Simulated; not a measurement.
# Li2Ti4O8, r2SCAN: a self-consistent calculation at fixed positions

Program: an electronic-structure code (development build), plane waves with its own PAW datasets. The cell is strained, with displaced atoms. It was generated, and needn't be a real material.

## Input

Lengths are in Å, energies in eV and positions fractional. Keys for the starting density, mixing and convergence are left out.

```yaml
crystal:
  lattice:
    - [-0.027697, 4.12278, 4.160955]
    - [4.154943, 0.0051, 4.128158]
    - [4.217413, 4.152453, -0.05737]
  atoms:
    - { symbol: Li, position: [0.995338, 0.005557, 0.998376] }
    - { symbol: Li, position: [0.244814, 0.260716, 0.251846] }
    - { symbol: Ti, position: [0.627915, 0.619798, 0.62107] }
    - { symbol: Ti, position: [0.130409, 0.626868, 0.614641] }
    - { symbol: Ti, position: [0.61889, 0.632576, 0.122424] }
    - { symbol: Ti, position: [0.614107, 0.132575, 0.628589] }
    - { symbol: O, position: [0.386615, 0.388359, 0.395352] }
    - { symbol: O, position: [0.420982, 0.861039, 0.858843] }
    - { symbol: O, position: [0.390167, 0.393133, 0.833001] }
    - { symbol: O, position: [0.867473, 0.423761, 0.859639] }
    - { symbol: O, position: [0.820482, 0.397304, 0.390684] }
    - { symbol: O, position: [0.862891, 0.86179, 0.854332] }
    - { symbol: O, position: [0.38818, 0.82503, 0.390683] }
    - { symbol: O, position: [0.853986, 0.866701, 0.42635] }
kpoints:
  mp_grid: { grid: [4, 4, 4], shift: [0.5, 0.0, 0.0] }
magnetization:
  spin_polarized: false
scf:
  occupations: { method: fermi_dirac }
  lower_state_search: "off"
hamiltonian:
  pseudopotentials: { kind: paw }
  xc: r2scan
basis:
  ecutwfc: 500
```

## Result

- Free energy: -14998.6069 eV per cell, -1071.3291 eV per atom (its zero depends on the PAW datasets)
- Energy extrapolated to zero smearing: -14998.5275 eV per cell
- Valence electrons: 102
- k-points at the start of the run: 32
- Spin: not polarised

Electrons near each atom are the smooth valence density's integral over a sphere (radii in Å: Li 1.40, Ti 1.40, O 0.95). The spheres may overlap, only waves up to 11 Å⁻¹ are summed, and the values aren't ionic charges.

| Atom | Electrons |
|---|---|
| Li 1 | 3.21 |
| Li 2 | 3.20 |
| Ti 3 | 12.09 |
| Ti 4 | 12.18 |
| Ti 5 | 12.03 |
| Ti 6 | 12.17 |
| O 7 | 5.86 |
| O 8 | 5.84 |
| O 9 | 5.84 |
| O 10 | 5.83 |
| O 11 | 5.85 |
| O 12 | 5.82 |
| O 13 | 5.86 |
| O 14 | 5.83 |

Long-wave Fourier components of the smooth valence density, as its integral over the cell times exp(-iG·r), in electrons:

| h k l | d, Å | Re | Im |
|---|---|---|---|
| 0 0 1 | 4.871 | -16.1 | 15.6 |
| 1 0 0 | 4.825 | -16.1 | 14.6 |
| 1 1 1 | 4.784 | -15.8 | -15.7 |
| 0 1 0 | 4.776 | -15.7 | 15.3 |
| 0 1 1 | 4.199 | 1.55 | 0.12 |
| 1 1 0 | 4.173 | 0.26 | 0.26 |
| 1 0 1 | 4.135 | 0.07 | 0.09 |
| 1 0 -1 | 2.992 | 5.23 | 0.26 |
| 1 1 2 | 2.958 | 5.12 | 0.19 |
| 0 1 -1 | 2.946 | 5.04 | -0.33 |
| 1 -1 0 | 2.934 | 5.12 | 0.10 |
| 2 1 1 | 2.929 | 4.96 | 0.02 |
| 1 2 1 | 2.929 | 5.17 | -1.46 |
| 0 1 2 | 2.549 | 8.11 | 10.0 |

This state isn't known to be the ground state.
